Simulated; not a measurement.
# Tb2O4, PBEsol +U: a self-consistent calculation at fixed positions

Program: an electronic-structure code (development build), plane waves with its own PAW datasets. The cell is a known structure type with other elements put in, at an estimated volume. It was generated, and needn't be a real material.

## Input

Lengths are in Å, energies in eV and positions fractional. Keys for the starting density, mixing and convergence are left out.

```yaml
crystal:
  lattice:
    - [2.52570828, 2.52570828, 0.0]
    - [-2.52570828, 2.52570828, 0.0]
    - [0.0, 0.0, 5.05141656]
  atoms:
    - { symbol: Tb, position: [0.0, 0.0, 0.0], spin: 7.0 }
    - { symbol: Tb, position: [0.5, 0.5, 0.5], spin: -7.0 }
    - { symbol: O, position: [0.5, 0.0, 0.25] }
    - { symbol: O, position: [0.0, 0.5, 0.75] }
    - { symbol: O, position: [0.5, 0.0, 0.75] }
    - { symbol: O, position: [0.0, 0.5, 0.25] }
kpoints:
  mp_grid: { grid: [5, 5, 4], shift: [0.0, 0.0, 0.5] }
magnetization:
  spin_polarized: true
scf:
  occupations: { method: fermi_dirac }
hamiltonian:
  pseudopotentials: { kind: paw }
  xc: pbesol
  hubbard:
    projectors: all-electron-ortho-atomic
    sites: [{ species: Tb, l: f, u_eff: 4.17 }]
basis:
  ecutwfc: 420
```

## Result

- Free energy: -21923.3857 eV per cell, -3653.8976 eV per atom (its zero depends on the PAW datasets)
- Energy extrapolated to zero smearing: -21923.3838 eV per cell
- Valence electrons: 62
- k-points at the start of the run: 12
- Spin: collinear
- Total spin moment of the cell: about 0.0 μB

Electrons near each atom are the smooth valence density's integral over a sphere (radii in Å: Tb 1.40, O 0.95). The spheres may overlap, only waves up to 11 Å⁻¹ are summed, and the values aren't ionic charges. The spin moments are the program's own, from other spheres that don't overlap.

| Atom | Electrons | Spin moment, μB |
|---|---|---|
| Tb 1 | 17.21 | 6.42 |
| Tb 2 | 17.21 | -6.42 |
| O 3 | 5.80 | 0.00 |
| O 4 | 5.80 | 0.00 |
| O 5 | 5.80 | 0.00 |
| O 6 | 5.80 | 0.00 |

Long-wave Fourier components of the smooth valence density, as its integral over the cell times exp(-iG·r), in electrons:

| h k l | d, Å | Re | Im |
|---|---|---|---|
| 0 1 1 | 2.916 | 22.3 | 0.00 |
| 0 1 -1 | 2.916 | 22.3 | 0.00 |
| 1 0 1 | 2.916 | 22.3 | 0.00 |
| 1 0 -1 | 2.916 | 22.3 | 0.00 |
| 0 0 2 | 2.526 | 3.58 | 0.00 |
| 1 1 0 | 2.526 | 3.59 | 0.00 |
| 1 -1 0 | 2.526 | 3.59 | 0.00 |
| 0 2 0 | 1.786 | 22.7 | 0.00 |
| 1 1 2 | 1.786 | 22.7 | 0.00 |
| 1 1 -2 | 1.786 | 22.7 | 0.00 |
| 1 -1 2 | 1.786 | 22.7 | 0.00 |
| 1 -1 -2 | 1.786 | 22.7 | 0.00 |
| 2 0 0 | 1.786 | 22.7 | 0.00 |
| 0 1 3 | 1.523 | 9.18 | 0.00 |

This state isn't known to be the ground state. An open f shell has many self-consistent states, and a run often ends in a higher one.
